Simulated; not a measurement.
# Co8B2Ce2, PBE: a self-consistent calculation at fixed positions

Program: an electronic-structure code (development build), plane waves with its own PAW datasets. The cell is a slab in vacuum. It was generated, and needn't be a real material.

## Input

Lengths are in Å, energies in eV and positions fractional. Keys for the starting density, mixing and convergence are left out.

```yaml
crystal:
  lattice:
    - [8.816792, 0.0, 0.0]
    - [1.480727, -4.738856, 0.0]
    - [0.0, 0.0, 12.812057]
  atoms:
    - { symbol: Co, position: [0.766545, 0.279777, 0.256728] }
    - { symbol: Co, position: [0.955052, 0.206927, 0.074061] }
    - { symbol: B, position: [0.393044, 0.533643, 0.11474] }
    - { symbol: B, position: [0.269318, 0.058006, 0.222411] }
    - { symbol: Co, position: [0.171927, 0.890829, 0.120092] }
    - { symbol: Co, position: [0.17149, 0.330946, 0.086262] }
    - { symbol: Co, position: [0.012454, 0.182961, 0.255019] }
    - { symbol: Co, position: [0.62407, 0.392226, 0.100871] }
    - { symbol: Co, position: [0.5267, 0.210743, 0.230802] }
    - { symbol: Co, position: [0.460766, 0.725697, 0.204913] }
    - { symbol: Ce, position: [0.485769, 0.99424, 0.03869] }
    - { symbol: Ce, position: [0.852511, 0.759065, 0.188165] }
kpoints:
  mp_grid: { grid: [2, 4, 1], shift: [0.5, 0.5, 0.0] }
magnetization:
  spin_polarized: false
scf:
  occupations: { method: fermi_dirac }
  lower_state_search: "off"
hamiltonian:
  pseudopotentials: { kind: paw }
  xc: pbe
basis:
  ecutwfc: 420
```

## Result

- Free energy: -54461.5765 eV per cell, -4538.4647 eV per atom (its zero depends on the PAW datasets)
- Energy extrapolated to zero smearing: -54461.1506 eV per cell
- Valence electrons: 166
- k-points at the start of the run: 4
- Spin: not polarised

Electrons near each atom are the smooth valence density's integral over a sphere (radii in Å: Co 1.39, B 1.15, Ce 1.40). The spheres may overlap, only waves up to 11 Å⁻¹ are summed, and the values aren't ionic charges.

| Atom | Electrons |
|---|---|
| Co 1 | 16.97 |
| Co 2 | 16.73 |
| B 3 | 3.26 |
| B 4 | 2.79 |
| Co 5 | 17.15 |
| Co 6 | 16.74 |
| Co 7 | 16.85 |
| Co 8 | 17.10 |
| Co 9 | 16.78 |
| Co 10 | 17.40 |
| Ce 11 | 9.49 |
| Ce 12 | 9.38 |

Long-wave Fourier components of the smooth valence density, as its integral over the cell times exp(-iG·r), in electrons:

| h k l | d, Å | Re | Im |
|---|---|---|---|
| 0 0 1 | 12.812 | 78.0 | -121 |
| 1 0 0 | 8.415 | -0.97 | 3.88 |
| 1 0 1 | 7.034 | 9.65 | -7.76 |
| 1 0 -1 | 7.034 | -7.66 | -12.7 |
| 0 0 2 | 6.406 | -38.0 | -82.1 |
| 1 0 2 | 5.097 | -3.33 | -17.8 |
| 1 0 -2 | 5.097 | 20.6 | -18.2 |
| 1 1 0 | 4.784 | 32.9 | -33.8 |
| 0 1 0 | 4.739 | 9.39 | -47.5 |
| 1 1 1 | 4.482 | -15.1 | -46.7 |
| 1 1 -1 | 4.482 | 32.5 | 14.0 |
| 0 1 1 | 4.445 | -31.3 | -24.3 |
| 0 1 -1 | 4.445 | 35.8 | -11.0 |
| 0 0 3 | 4.271 | -28.9 | -3.86 |

This state isn't known to be the ground state.
